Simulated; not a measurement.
# K2Cl2O4, PBE: a self-consistent calculation at fixed positions

Program: an electronic-structure code (development build), plane waves with its own PAW datasets. The cell is a slab in vacuum. It was generated, and needn't be a real material.

## Input

Lengths are in Å, energies in eV and positions fractional. Keys for the starting density, mixing and convergence are left out.

```yaml
crystal:
  lattice:
    - [7.465238, 0.0, 0.0]
    - [0.038067, 4.517765, 0.0]
    - [0.0, 0.0, 18.93010908]
  atoms:
    - { symbol: K, position: [0.971219, 0.981233, 0.5479512] }
    - { symbol: K, position: [0.487319, 0.992212, 0.54138531] }
    - { symbol: Cl, position: [0.755229, 0.432687, 0.43376158] }
    - { symbol: Cl, position: [0.239502, 0.527273, 0.42265574] }
    - { symbol: O, position: [0.745893, 0.123163, 0.42286553] }
    - { symbol: O, position: [0.238561, 0.873375, 0.42880379] }
    - { symbol: O, position: [0.226587, 0.442421, 0.57734426] }
    - { symbol: O, position: [0.72476, 0.515896, 0.51785161] }
kpoints:
  mp_grid: { grid: [3, 4, 1], shift: [0.0, 0.0, 0.0] }
magnetization:
  spin_polarized: false
scf:
  occupations: { method: fermi_dirac }
hamiltonian:
  pseudopotentials: { kind: paw }
  xc: pbe
basis:
  ecutwfc: 420
efield:
  axis: 3
  dipole_correction: true
```

## Result

- Free energy: -7496.3936 eV per cell, -937.0492 eV per atom (its zero depends on the PAW datasets)
- Energy extrapolated to zero smearing: -7496.2218 eV per cell
- Valence electrons: 56
- k-points at the start of the run: 7
- Spin: not polarised

Electrons near each atom are the smooth valence density's integral over a sphere (radii in Å: K 1.40, Cl 1.28, O 0.95). The spheres may overlap, only waves up to 11 Å⁻¹ are summed, and the values aren't ionic charges.

| Atom | Electrons |
|---|---|
| K 1 | 7.80 |
| K 2 | 7.81 |
| Cl 3 | 7.77 |
| Cl 4 | 6.63 |
| O 5 | 5.96 |
| O 6 | 5.68 |
| O 7 | 5.30 |
| O 8 | 5.65 |

Long-wave Fourier components of the smooth valence density, as the integral over the cell of the density times exp(-iG·r), in electrons:

| h k l | d, Å | Re | Im |
|---|---|---|---|
| 0 0 1 | 18.930 | -51.1 | -3.05 |
| 0 0 2 | 9.465 | 38.0 | 4.52 |
| 1 0 0 | 7.465 | 0.73 | 0.37 |
| 1 0 1 | 6.944 | 1.22 | -0.91 |
| 1 0 -1 | 6.944 | -2.12 | -1.34 |
| 0 0 3 | 6.310 | -20.5 | -3.52 |
| 1 0 2 | 5.861 | -3.05 | 2.72 |
| 1 0 -2 | 5.861 | 2.48 | 3.38 |
| 1 0 3 | 4.819 | 4.13 | -5.08 |
| 1 0 -3 | 4.819 | -1.63 | -5.64 |
| 0 0 4 | 4.732 | 3.31 | 0.22 |
| 0 1 0 | 4.518 | 0.83 | -1.35 |
| 0 1 1 | 4.394 | -1.05 | 2.24 |
| 0 1 -1 | 4.394 | -1.18 | -0.18 |

This state isn't known to be the ground state.
